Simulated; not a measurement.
# C11Tl3, PBE: a self-consistent calculation at fixed positions

Program: an electronic-structure code (development build), plane waves with its own PAW datasets. The cell is a known structure type with other elements put in, at an estimated volume. It was generated, and needn't be a real material.

## Input

Lengths are in Å, energies in eV and positions fractional. Keys for the starting density, mixing and convergence are left out.

```yaml
crystal:
  lattice:
    - [5.635637, 3.275424, 0.0]
    - [5.635637, -3.275424, 0.0]
    - [2.76549, 0.0, -5.022094]
  atoms:
    - { symbol: C, position: [0.7336, 0.2278, 0.5304] }
    - { symbol: C, position: [0.2278, 0.7336, 0.5304] }
    - { symbol: C, position: [0.3906, 0.9446, 0.2718] }
    - { symbol: C, position: [0.9446, 0.3906, 0.2718] }
    - { symbol: Tl, position: [0.7096, 0.7096, 0.0227] }
    - { symbol: C, position: [0.1888, 0.1888, 0.0452] }
    - { symbol: C, position: [0.646, 0.1926, 0.2673] }
    - { symbol: C, position: [0.1926, 0.646, 0.2673] }
    - { symbol: Tl, position: [0.4108, 0.4108, 0.8044] }
    - { symbol: Tl, position: [0.0, 0.0, 0.0] }
    - { symbol: C, position: [0.3867, 0.0859, 0.5074] }
    - { symbol: C, position: [0.0859, 0.3867, 0.5074] }
    - { symbol: C, position: [0.5085, 0.5085, 0.051] }
    - { symbol: C, position: [0.9185, 0.9185, 0.7233] }
kpoints:
  mp_grid: { grid: [4, 4, 4], shift: [0.5, 0.5, 0.5] }
magnetization:
  spin_polarized: false
scf:
  occupations: { method: methfessel_paxton, width: 0.0119 }
  lower_state_search: "off"
hamiltonian:
  pseudopotentials: { kind: paw }
  xc: pbe
basis:
  ecutwfc: 420
```

## Result

- Free energy: -37057.8149 eV per cell, -2646.9868 eV per atom (its zero depends on the PAW datasets)
- Energy extrapolated to zero smearing: -37057.8149 eV per cell
- Valence electrons: 83
- k-points at the start of the run: 20
- Spin: not polarised

Electrons near each atom are the smooth valence density's integral over a sphere (radii in Å: C 1.06, Tl 1.40). The spheres may overlap, only waves up to 11 Å⁻¹ are summed, and the values aren't ionic charges.

| Atom | Electrons |
|---|---|
| C 1 | 3.47 |
| C 2 | 3.47 |
| C 3 | 3.47 |
| C 4 | 3.47 |
| Tl 5 | 11.63 |
| C 6 | 3.51 |
| C 7 | 3.45 |
| C 8 | 3.45 |
| Tl 9 | 11.68 |
| Tl 10 | 11.54 |
| C 11 | 3.27 |
| C 12 | 3.27 |
| C 13 | 3.57 |
| C 14 | 3.58 |

Long-wave Fourier components of the smooth valence density, as its integral over the cell times exp(-iG·r), in electrons:

| h k l | d, Å | Re | Im |
|---|---|---|---|
| 0 1 0 | 5.459 | -0.03 | -2.07 |
| 1 0 0 | 5.459 | -0.03 | -2.07 |
| 0 0 1 | 5.022 | 14.6 | -1.96 |
| 1 1 0 | 4.937 | 8.18 | 4.64 |
| 1 1 1 | 4.893 | -9.26 | 2.34 |
| 0 1 1 | 4.313 | 4.32 | 4.52 |
| 1 0 1 | 4.313 | 4.32 | 4.52 |
| 0 1 -1 | 3.285 | -0.78 | 9.41 |
| 1 0 -1 | 3.285 | -0.78 | 9.41 |
| 1 -1 0 | 3.275 | 14.2 | 0.00 |
| 2 1 1 | 3.212 | 12.3 | -7.16 |
| 1 2 1 | 3.212 | 12.3 | -7.16 |
| 2 1 0 | 2.941 | 6.58 | -6.21 |
| 1 2 0 | 2.941 | 6.58 | -6.21 |

This state isn't known to be the ground state.
